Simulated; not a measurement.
# Sm2P2, PBE: a self-consistent calculation at fixed positions

Program: an electronic-structure code (development build), plane waves with its own PAW datasets. The cell matches entry 9008718 of the Crystallography Open Database, at 1.031 times its volume per atom.

## Input

Lengths are in Å, energies in eV and positions fractional. Keys for the starting density, mixing and convergence are left out.

```yaml
crystal:
  lattice:
    - [0.0, 2.90934572, 2.90934572]
    - [5.81869144, 0.0, 5.81869144]
    - [2.90934572, 2.90934572, 0.0]
  atoms:
    - { symbol: Sm, position: [0.0, 0.0, 0.0] }
    - { symbol: Sm, position: [0.0, 0.5, 0.0] }
    - { symbol: P, position: [0.5, 0.25, 0.5] }
    - { symbol: P, position: [0.5, 0.75, 0.5] }
kpoints:
  mp_grid: { grid: [5, 3, 5], shift: [0.5, 0.0, 0.5] }
magnetization:
  spin_polarized: true
scf:
  occupations: { method: fermi_dirac, width: 0.0104 }
hamiltonian:
  pseudopotentials: { kind: paw }
  xc: pbe
basis:
  ecutwfc: 420
```

## Result

- Free energy: -18005.3879 eV per cell, -4501.3470 eV per atom (its zero depends on the PAW datasets)
- Energy extrapolated to zero smearing: -18005.3832 eV per cell
- Valence electrons: 42
- k-points at the start of the run: 38 (the crystal's symmetry wasn't imposed)
- Spin: collinear
- Total spin moment of the cell: about 0.0 μB

Electrons near each atom are the smooth valence density's integral over a sphere (radii in Å: Sm 1.40, P 1.39). The spheres may overlap, only waves up to 11 Å⁻¹ are summed, and the values aren't ionic charges. The spin moments are the program's own, from other spheres that don't overlap.

| Atom | Electrons | Spin moment, μB |
|---|---|---|
| Sm 1 | 13.70 | -5.34 |
| Sm 2 | 13.70 | 5.34 |
| P 3 | 4.53 | 0.00 |
| P 4 | 4.53 | 0.00 |

Long-wave Fourier components of the smooth valence density, as its integral over the cell times exp(-iG·r), in electrons:

| h k l | d, Å | Re | Im |
|---|---|---|---|
| 0 2 0 | 3.359 | 14.6 | 0.00 |
| 1 0 0 | 3.359 | 14.6 | 0.00 |
| 1 2 1 | 3.359 | 14.6 | 0.00 |
| 0 0 1 | 3.359 | 14.6 | 0.00 |
| 0 2 1 | 2.909 | 20.3 | 0.00 |
| 1 0 1 | 2.909 | 20.3 | 0.00 |
| 1 2 0 | 2.909 | 20.3 | 0.00 |
| 1 -2 0 | 2.057 | 11.5 | 0.00 |
| 0 2 -1 | 2.057 | 11.5 | 0.00 |
| 1 0 -1 | 2.057 | 11.5 | 0.00 |
| 1 4 1 | 2.057 | 11.5 | 0.00 |
| 2 2 1 | 2.057 | 11.5 | 0.00 |
| 1 2 2 | 2.057 | 11.5 | 0.00 |
| 1 -2 1 | 1.754 | 8.01 | 0.00 |

This state isn't known to be the ground state. An open f shell has many self-consistent states, and a run often ends in a higher one.
